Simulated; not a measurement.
# Ag6Cs2Se4, r2SCAN: a self-consistent calculation at fixed positions

Program: an electronic-structure code (development build), plane waves with its own PAW datasets. The cell is a known structure type with other elements put in, then strained and with its atoms displaced. It was generated, and needn't be a real material.

## Input

Lengths are in Å, energies in eV and positions fractional. Keys for the starting density, mixing and convergence are left out.

```yaml
crystal:
  lattice:
    - [0.016737, 4.453936, -0.044859]
    - [8.389879, -2.195262, 0.017208]
    - [3.825125, 0.095284, -7.935059]
  atoms:
    - { symbol: Ag, position: [0.698093, 0.374783, 0.555932] }
    - { symbol: Ag, position: [0.314131, 0.618997, 0.447502] }
    - { symbol: Cs, position: [0.141805, 0.271866, 0.954356] }
    - { symbol: Cs, position: [0.867123, 0.727008, 0.044334] }
    - { symbol: Ag, position: [0.59434, 0.190603, 0.349854] }
    - { symbol: Ag, position: [0.420571, 0.818907, 0.644053] }
    - { symbol: Se, position: [0.511442, 0.019966, 0.790132] }
    - { symbol: Se, position: [0.481803, 0.970315, 0.212473] }
    - { symbol: Se, position: [0.19671, 0.404511, 0.287803] }
    - { symbol: Se, position: [0.792503, 0.590567, 0.707978] }
    - { symbol: Ag, position: [0.058234, 0.117067, 0.604959] }
    - { symbol: Ag, position: [0.950722, 0.892343, 0.396242] }
kpoints:
  mp_grid: { grid: [4, 3, 3], shift: [0.0, 0.0, 0.0] }
magnetization:
  spin_polarized: false
scf:
  occupations: { method: fermi_dirac, width: 0.0234 }
  lower_state_search: "off"
hamiltonian:
  pseudopotentials: { kind: paw }
  xc: r2scan
basis:
  ecutwfc: 500
```

## Result

- Free energy: -78913.9670 eV per cell, -6576.1639 eV per atom (its zero depends on the PAW datasets)
- Energy extrapolated to zero smearing: -78913.9670 eV per cell
- Valence electrons: 196
- k-points at the start of the run: 19
- Spin: not polarised

Electrons near each atom are the smooth valence density's integral over a sphere (radii in Å: Ag 1.40, Cs 1.40, Se 1.40). The spheres may overlap, only waves up to 11 Å⁻¹ are summed, and the values aren't ionic charges.

| Atom | Electrons |
|---|---|
| Ag 1 | 18.00 |
| Ag 2 | 17.99 |
| Cs 3 | 6.71 |
| Cs 4 | 6.72 |
| Ag 5 | 18.03 |
| Ag 6 | 18.04 |
| Se 7 | 15.10 |
| Se 8 | 15.08 |
| Se 9 | 15.00 |
| Se 10 | 14.99 |
| Ag 11 | 18.04 |
| Ag 12 | 18.04 |

Long-wave Fourier components of the smooth valence density, as the integral over the cell of the density times exp(-iG·r), in electrons:

| h k l | d, Å | Re | Im |
|---|---|---|---|
| 0 0 1 | 7.931 | -69.0 | -0.04 |
| 0 1 0 | 7.563 | 17.9 | -1.19 |
| 0 1 1 | 7.277 | -5.50 | 0.87 |
| 0 1 -1 | 4.570 | 16.1 | 0.61 |
| 0 1 2 | 4.382 | -10.7 | 1.61 |
| 1 -1 0 | 4.274 | -20.5 | 1.33 |
| 1 0 0 | 4.269 | -20.0 | 0.36 |
| 0 2 1 | 4.194 | 22.9 | 0.50 |
| 1 0 1 | 4.005 | -13.9 | -1.78 |
| 0 0 2 | 3.966 | -14.5 | -1.03 |
| 1 -1 -1 | 3.937 | -10.5 | -1.59 |
| 0 2 0 | 3.781 | 10.6 | 2.65 |
| 0 2 2 | 3.639 | -26.1 | -0.46 |
| 1 -1 1 | 3.610 | 12.7 | -0.60 |

This state isn't known to be the ground state.
